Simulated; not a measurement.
# CaF6Ti, PBE: a self-consistent calculation at fixed positions

Program: an electronic-structure code (development build), plane waves with its own PAW datasets. The cell is strained, with displaced atoms. It was generated, and needn't be a real material.

## Input

Lengths are in Å, energies in eV and positions fractional. Keys for the starting density, mixing and convergence are left out.

```yaml
crystal:
  lattice:
    - [2.976324, 1.697089, 4.845447]
    - [-2.921634, 1.705772, 4.808887]
    - [-2.941459, -5.095472, -0.019867]
  atoms:
    - { symbol: Ca, position: [0.951868, 0.539255, 0.454071] }
    - { symbol: F, position: [0.464708, 0.716795, 0.216974] }
    - { symbol: F, position: [0.987068, 0.239142, 0.726388] }
    - { symbol: F, position: [0.900833, 0.215464, 0.225477] }
    - { symbol: F, position: [0.552439, 0.272847, 0.7805] }
    - { symbol: F, position: [0.093703, 0.72931, 0.752261] }
    - { symbol: F, position: [0.026781, 0.749832, 0.247141] }
    - { symbol: Ti, position: [0.978721, 0.030891, 0.960166] }
kpoints:
  mp_grid: { grid: [4, 4, 4], shift: [0.0, 0.5, 0.5] }
magnetization:
  spin_polarized: false
scf:
  occupations: { method: fermi_dirac }
  lower_state_search: "off"
hamiltonian:
  pseudopotentials: { kind: paw }
  xc: pbe
basis:
  ecutwfc: 420
```

## Result

- Free energy: -9176.6237 eV per cell, -1147.0780 eV per atom (its zero depends on the PAW datasets)
- Energy extrapolated to zero smearing: -9176.6237 eV per cell
- Valence electrons: 64
- k-points at the start of the run: 32
- Spin: not polarised

Electrons near each atom are the smooth valence density's integral over a sphere (radii in Å: Ca 1.40, F 0.96, Ti 1.40). The spheres may overlap, only waves up to 11 Å⁻¹ are summed, and the values aren't ionic charges.

| Atom | Electrons |
|---|---|
| Ca 1 | 8.76 |
| F 2 | 6.70 |
| F 3 | 6.70 |
| F 4 | 6.67 |
| F 5 | 6.70 |
| F 6 | 6.68 |
| F 7 | 6.70 |
| Ti 8 | 11.35 |

Long-wave Fourier components of the smooth valence density, as its integral over the cell times exp(-iG·r), in electrons:

| h k l | d, Å | Re | Im |
|---|---|---|---|
| 1 1 0 | 4.826 | 17.1 | 0.43 |
| 1 0 -1 | 4.826 | -3.19 | -0.98 |
| 0 0 1 | 4.809 | 4.47 | 0.02 |
| 0 1 0 | 4.805 | 0.38 | 0.31 |
| 1 0 0 | 4.197 | 25.9 | 3.48 |
| 1 1 -1 | 4.170 | 25.0 | -2.12 |
| 0 1 1 | 4.147 | 27.3 | -0.28 |
| 2 1 -1 | 2.967 | -3.22 | 1.98 |
| 1 1 1 | 2.951 | 6.20 | 2.04 |
| 0 1 -1 | 2.949 | 0.11 | -4.53 |
| 1 -1 -1 | 2.949 | 2.78 | 3.52 |
| 1 0 -2 | 2.942 | 2.08 | -1.29 |
| 1 2 0 | 2.940 | 2.50 | -6.00 |
| 2 1 0 | 2.531 | 6.93 | 1.13 |

This state isn't known to be the ground state.
